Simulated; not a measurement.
# Ba2F2Zn2SbIn, r2SCAN: a self-consistent calculation at fixed positions

Program: an electronic-structure code (development build), plane waves with its own PAW datasets. The cell is a crystal's, with a point defect. It was generated, and needn't be a real material.

## Input

Lengths are in Å, energies in eV and positions fractional. Keys for the starting density, mixing and convergence are left out.

```yaml
crystal:
  lattice:
    - [4.532609, 0.093248, -0.08566]
    - [0.093248, 4.377196, -0.034155]
    - [-0.188732, -0.075253, 9.575233]
  atoms:
    - { symbol: Ba, position: [0.727417, 0.692279, 0.321193] }
    - { symbol: Ba, position: [0.21662, 0.294314, 0.649821] }
    - { symbol: F, position: [0.254988, 0.706282, 0.521626] }
    - { symbol: F, position: [0.804632, 0.22883, 0.501423] }
    - { symbol: Zn, position: [0.29097, 0.724323, 0.000413] }
    - { symbol: Zn, position: [0.759109, 0.21205, 0.986805] }
    - { symbol: Sb, position: [0.227404, 0.234791, 0.13662] }
    - { symbol: In, position: [0.724884, 0.728924, 0.815724] }
kpoints:
  mp_grid: { grid: [4, 4, 2], shift: [0.5, 0.0, 0.5] }
magnetization:
  spin_polarized: false
scf:
  occupations: { method: fermi_dirac }
  lower_state_search: "off"
hamiltonian:
  pseudopotentials: { kind: paw }
  xc: r2scan
total_charge: -1
basis:
  ecutwfc: 500
```

## Result

- Free energy: -32308.6386 eV per cell, -4038.5798 eV per atom (its zero depends on the PAW datasets)
- Energy extrapolated to zero smearing: -32308.6017 eV per cell
- Valence electrons: 87
- k-points at the start of the run: 16
- Spin: not polarised

Electrons near each atom are the smooth valence density's integral over a sphere (radii in Å: Ba 1.40, F 0.96, Zn 1.40, Sb 1.40, In 1.40). The spheres may overlap, only waves up to 11 Å⁻¹ are summed, and the values aren't ionic charges.

| Atom | Electrons |
|---|---|
| Ba 1 | 7.36 |
| Ba 2 | 7.54 |
| F 3 | 6.77 |
| F 4 | 6.75 |
| Zn 5 | 11.40 |
| Zn 6 | 11.35 |
| Sb 7 | 13.43 |
| In 8 | 11.65 |

Long-wave Fourier components of the smooth valence density, as its integral over the cell times exp(-iG·r), in electrons:

| h k l | d, Å | Re | Im |
|---|---|---|---|
| 0 0 1 | 9.569 | 14.5 | 1.70 |
| 0 0 2 | 4.785 | 18.3 | -5.61 |
| 1 0 0 | 4.527 | 0.45 | -1.65 |
| 0 1 0 | 4.374 | -3.96 | -1.85 |
| 1 0 -1 | 4.154 | 4.30 | -1.08 |
| 1 0 1 | 4.033 | -11.9 | -2.95 |
| 0 1 -1 | 4.000 | 11.8 | -0.59 |
| 0 1 1 | 3.957 | -5.05 | -3.51 |
| 1 0 -2 | 3.353 | 26.3 | -1.88 |
| 0 1 -2 | 3.252 | 20.6 | -4.28 |
| 1 0 2 | 3.228 | -23.9 | -8.53 |
| 1 1 0 | 3.213 | 4.44 | -5.21 |
| 0 1 2 | 3.205 | -16.8 | -6.11 |
| 0 0 3 | 3.190 | -1.88 | -0.98 |

This state isn't known to be the ground state.
